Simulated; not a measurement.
# Hf2Ge2Te2, r2SCAN0: a self-consistent calculation at fixed positions

Program: an electronic-structure code (development build), plane waves with its own PAW datasets. The cell is a known structure type with other elements put in, then strained and with its atoms displaced. It was generated, and needn't be a real material.

## Input

Lengths are in Å, energies in eV and positions fractional. Keys for the starting density, mixing and convergence are left out.

```yaml
crystal:
  lattice:
    - [3.786968, -0.033898, -0.005392]
    - [-0.033898, 3.625117, 0.077277]
    - [-0.014295, 0.20488, 9.851387]
  atoms:
    - { symbol: Hf, position: [0.978563, 0.449775, 0.229627] }
    - { symbol: Hf, position: [0.546403, 0.922001, 0.754532] }
    - { symbol: Ge, position: [0.94181, 0.896842, 0.989152] }
    - { symbol: Ge, position: [0.482891, 0.49971, 0.970543] }
    - { symbol: Te, position: [0.911889, 0.4366, 0.634107] }
    - { symbol: Te, position: [0.528088, 0.996786, 0.339946] }
kpoints:
  mp_grid: { grid: [3, 3, 1], shift: [0, 0, 0] }
magnetization:
  spin_polarized: false
scf:
  occupations: { method: fermi_dirac }
hamiltonian:
  pseudopotentials: { kind: paw }
  xc: r2scan0
basis:
  ecutwfc: 500
```

## Result

The hybrid ran on the mesh above. Its free energy and density were then corrected to a 5×5×2 mesh, by adding the change that an r2SCAN run showed between the two meshes.

- Free energy: -54052.7903 eV per cell, -9008.7984 eV per atom (its zero depends on the PAW datasets)
- Valence electrons: 112
- k-points at the start of the run: 5
- Spin: not polarised

Electrons near each atom are the smooth valence density's integral over a sphere (radii in Å: Hf 1.40, Ge 1.40, Te 1.40). The spheres may overlap, only waves up to 11 Å⁻¹ are summed, and the values aren't ionic charges.

| Atom | Electrons |
|---|---|
| Hf 1 | 23.93 |
| Hf 2 | 24.12 |
| Ge 3 | 13.23 |
| Ge 4 | 13.25 |
| Te 5 | 14.45 |
| Te 6 | 14.41 |

Long-wave Fourier components of the smooth valence density, as its integral over the cell times exp(-iG·r), in electrons:

| h k l | d, Å | Re | Im |
|---|---|---|---|
| 0 0 1 | 9.845 | 12.4 | 2.12 |
| 0 0 2 | 4.922 | -26.9 | 0.52 |
| 1 0 0 | 3.787 | -1.54 | 19.1 |
| 0 1 0 | 3.622 | -2.58 | 5.53 |
| 1 0 -1 | 3.537 | 6.65 | 20.9 |
| 1 0 1 | 3.531 | -4.69 | -24.1 |
| 0 1 1 | 3.447 | -14.8 | 25.2 |
| 0 1 -1 | 3.354 | 8.81 | -8.27 |
| 0 0 3 | 3.282 | 28.2 | 10.7 |
| 1 0 -2 | 3.005 | -0.65 | 17.9 |
| 1 0 2 | 2.998 | 6.67 | -30.2 |
| 0 1 2 | 2.978 | -10.1 | 22.9 |
| 0 1 -2 | 2.861 | 2.53 | -15.9 |
| 1 -1 0 | 2.642 | -25.5 | 12.8 |

This state isn't known to be the ground state.
